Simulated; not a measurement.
# InLaAg2, BLYP: a self-consistent calculation at fixed positions

Program: an electronic-structure code (development build), plane waves with its own PAW datasets. The cell is a known structure type with other elements put in, then strained and with its atoms displaced. It was generated, and needn't be a real material.

## Input

Lengths are in Å, energies in eV and positions fractional. Keys for the starting density, mixing and convergence are left out.

```yaml
crystal:
  lattice:
    - [0.01774, 3.508742, 3.446472]
    - [3.638136, -0.145825, 3.610036]
    - [3.508837, 3.543006, -0.016525]
  atoms:
    - { symbol: In, position: [0.008984, 0.979753, 0.017454] }
    - { symbol: La, position: [0.485689, 0.520089, 0.509534] }
    - { symbol: Ag, position: [0.253079, 0.231095, 0.23995] }
    - { symbol: Ag, position: [0.776954, 0.753249, 0.720352] }
kpoints:
  mp_grid: { grid: [5, 4, 5], shift: [0.0, 0.0, 0.5] }
magnetization:
  spin_polarized: false
scf:
  occupations: { method: fermi_dirac }
  lower_state_search: "off"
hamiltonian:
  pseudopotentials: { kind: paw }
  xc: blyp
basis:
  ecutwfc: 420
```

## Result

- Free energy: -27095.3300 eV per cell, -6773.8325 eV per atom (its zero depends on the PAW datasets)
- Energy extrapolated to zero smearing: -27095.3005 eV per cell
- Valence electrons: 62
- k-points at the start of the run: 51
- Spin: not polarised

Electrons near each atom are the smooth valence density's integral over a sphere (radii in Å: In 1.40, La 1.40, Ag 1.40). The spheres may overlap, only waves up to 11 Å⁻¹ are summed, and the values aren't ionic charges.

| Atom | Electrons |
|---|---|
| In 1 | 11.52 |
| La 2 | 8.30 |
| Ag 3 | 18.16 |
| Ag 4 | 18.18 |

Long-wave Fourier components of the smooth valence density, as the integral over the cell of the density times exp(-iG·r), in electrons:

| h k l | d, Å | Re | Im |
|---|---|---|---|
| 0 1 0 | 4.287 | 5.42 | 2.16 |
| 0 0 1 | 4.085 | 1.50 | -0.90 |
| 1 1 1 | 4.061 | 0.93 | 0.03 |
| 1 0 0 | 4.032 | 5.66 | -1.29 |
| 1 0 1 | 3.594 | -14.5 | -2.14 |
| 0 1 1 | 3.561 | -14.0 | -5.72 |
| 1 1 0 | 3.531 | -14.1 | 1.68 |
| 0 1 -1 | 2.584 | 31.3 | -0.35 |
| 1 -1 0 | 2.568 | 31.2 | -3.76 |
| 1 2 1 | 2.559 | 30.9 | 2.76 |
| 1 1 2 | 2.493 | 30.0 | 3.05 |
| 2 1 1 | 2.459 | 29.8 | -0.91 |
| 1 0 -1 | 2.458 | 29.3 | -3.88 |
| 1 -1 1 | 2.219 | 2.13 | -1.88 |

This state isn't known to be the ground state.
